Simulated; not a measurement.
# Si2Pt2Dy, a composed functional: a self-consistent calculation at fixed positions

Program: an electronic-structure code (development build), plane waves with its own PAW datasets. The cell is a known structure type with other elements put in, then strained and with its atoms displaced. It was generated, and needn't be a real material.

## Input

Lengths are in Å, energies in eV and positions fractional. Keys for the starting density, mixing and convergence are left out.

```yaml
crystal:
  lattice:
    - [2.2e-05, 4.225479, 0.01442]
    - [4.239622, 2.2e-05, 0.002693]
    - [2.116725, 2.096171, -4.859588]
  atoms:
    - { symbol: Si, position: [0.36876, 0.36791, 0.258422] }
    - { symbol: Si, position: [0.620808, 0.624112, 0.749575] }
    - { symbol: Pt, position: [0.744191, 0.252147, 0.497828] }
    - { symbol: Pt, position: [0.259635, 0.762909, 0.487934] }
    - { symbol: Dy, position: [0.998732, 0.995876, 0.999002] }
kpoints:
  mp_grid: { grid: [5, 5, 4], shift: [0.5, 0.5, 0.5] }
magnetization:
  spin_polarized: false
scf:
  occupations: { method: fermi_dirac }
  lower_state_search: "off"
hamiltonian:
  pseudopotentials: { kind: paw }
  xc:
    exchange: { pbe: { weight: 1.0, kappa: 0.45, mu: 0.1061 } }
    correlation: lda
basis:
  ecutwfc: 420
```

## Result

- Free energy: -36642.6929 eV per cell, -7328.5386 eV per atom (its zero depends on the PAW datasets)
- Energy extrapolated to zero smearing: -36642.2745 eV per cell
- Valence electrons: 64
- k-points at the start of the run: 50
- Spin: not polarised

Electrons near each atom are the smooth valence density's integral over a sphere (radii in Å: Si 1.40, Pt 1.40, Dy 1.40). The spheres may overlap, only waves up to 11 Å⁻¹ are summed, and the values aren't ionic charges.

| Atom | Electrons |
|---|---|
| Si 1 | 3.91 |
| Si 2 | 3.75 |
| Pt 3 | 17.28 |
| Pt 4 | 17.29 |
| Dy 5 | 17.90 |

Long-wave Fourier components of the smooth valence density, as its integral over the cell times exp(-iG·r), in electrons:

| h k l | d, Å | Re | Im |
|---|---|---|---|
| 0 0 1 | 4.868 | -13.1 | -1.22 |
| 0 1 0 | 3.889 | 13.1 | 0.28 |
| 1 0 0 | 3.886 | 10.9 | 0.05 |
| 0 1 1 | 3.885 | 12.1 | 0.48 |
| 1 0 1 | 3.866 | 12.6 | 0.21 |
| 1 1 1 | 2.993 | -6.94 | 0.91 |
| 1 -1 0 | 2.993 | -6.94 | -0.99 |
| 1 0 -1 | 2.582 | 13.7 | -0.01 |
| 0 1 -1 | 2.579 | 11.0 | 0.38 |
| 0 1 2 | 2.575 | 11.6 | 0.39 |
| 1 0 2 | 2.565 | 12.4 | 0.23 |
| 1 1 0 | 2.556 | 29.4 | -0.71 |
| 1 -1 -1 | 2.554 | 29.5 | -0.43 |
| 1 -1 1 | 2.545 | 29.3 | 1.33 |

This state isn't known to be the ground state.
